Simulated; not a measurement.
# V2F6, PBE: a self-consistent calculation at fixed positions

Program: an electronic-structure code (development build), plane waves with its own PAW datasets. The cell is a slab in vacuum. It was generated, and needn't be a real material.

## Input

Lengths are in Å, energies in eV and positions fractional. Keys for the starting density, mixing and convergence are left out.

```yaml
crystal:
  lattice:
    - [5.16314, 0.0, 0.0]
    - [2.554615, 4.504443, 0.0]
    - [0.0, 0.0, 15.474036]
  atoms:
    - { symbol: V, position: [0.182357, 0.217969, 0.178909] }
    - { symbol: V, position: [0.499811, 0.547746, 0.033578] }
    - { symbol: F, position: [0.284848, 0.877741, 0.116517] }
    - { symbol: F, position: [0.482561, 0.249657, 0.10642] }
    - { symbol: F, position: [0.884041, 0.444663, 0.115031] }
    - { symbol: F, position: [0.117996, 0.553812, 0.241696] }
    - { symbol: F, position: [0.931508, 0.128347, 0.247385] }
    - { symbol: F, position: [0.509029, 0.947527, 0.262377] }
kpoints:
  mp_grid: { grid: [4, 4, 1], shift: [0.0, 0.5, 0.0] }
magnetization:
  spin_polarized: false
scf:
  occupations: { method: fermi_dirac }
  lower_state_search: "off"
hamiltonian:
  pseudopotentials: { kind: paw }
  xc: pbe
basis:
  ecutwfc: 420
```

## Result

- Free energy: -10672.9774 eV per cell, -1334.1222 eV per atom (its zero depends on the PAW datasets)
- Energy extrapolated to zero smearing: -10672.7527 eV per cell
- Valence electrons: 68
- k-points at the start of the run: 8
- Spin: not polarised

Electrons near each atom are the smooth valence density's integral over a sphere (radii in Å: V 1.40, F 0.96). The spheres may overlap, only waves up to 11 Å⁻¹ are summed, and the values aren't ionic charges.

| Atom | Electrons |
|---|---|
| V 1 | 13.55 |
| V 2 | 11.94 |
| F 3 | 6.74 |
| F 4 | 6.71 |
| F 5 | 6.77 |
| F 6 | 6.59 |
| F 7 | 6.58 |
| F 8 | 6.56 |

Long-wave Fourier components of the smooth valence density, as its integral over the cell times exp(-iG·r), in electrons:

| h k l | d, Å | Re | Im |
|---|---|---|---|
| 0 0 1 | 15.474 | 33.3 | -48.6 |
| 0 0 2 | 7.737 | -13.9 | -33.8 |
| 0 0 3 | 5.158 | -11.7 | -1.21 |
| 0 1 0 | 4.504 | -4.73 | -11.3 |
| 1 0 0 | 4.491 | -4.92 | -13.0 |
| 1 1 0 | 4.468 | -1.96 | -12.0 |
| 0 1 1 | 4.325 | -21.1 | -7.94 |
| 0 1 -1 | 4.325 | 0.55 | -1.41 |
| 1 0 1 | 4.313 | -20.6 | -9.92 |
| 1 0 -1 | 4.313 | 1.49 | -2.17 |
| 1 1 1 | 4.293 | -1.64 | 0.31 |
| 1 1 -1 | 4.293 | 13.6 | -16.7 |
| 0 1 2 | 3.893 | -24.0 | 12.4 |
| 0 1 -2 | 3.893 | -4.00 | 2.60 |

This state isn't known to be the ground state.
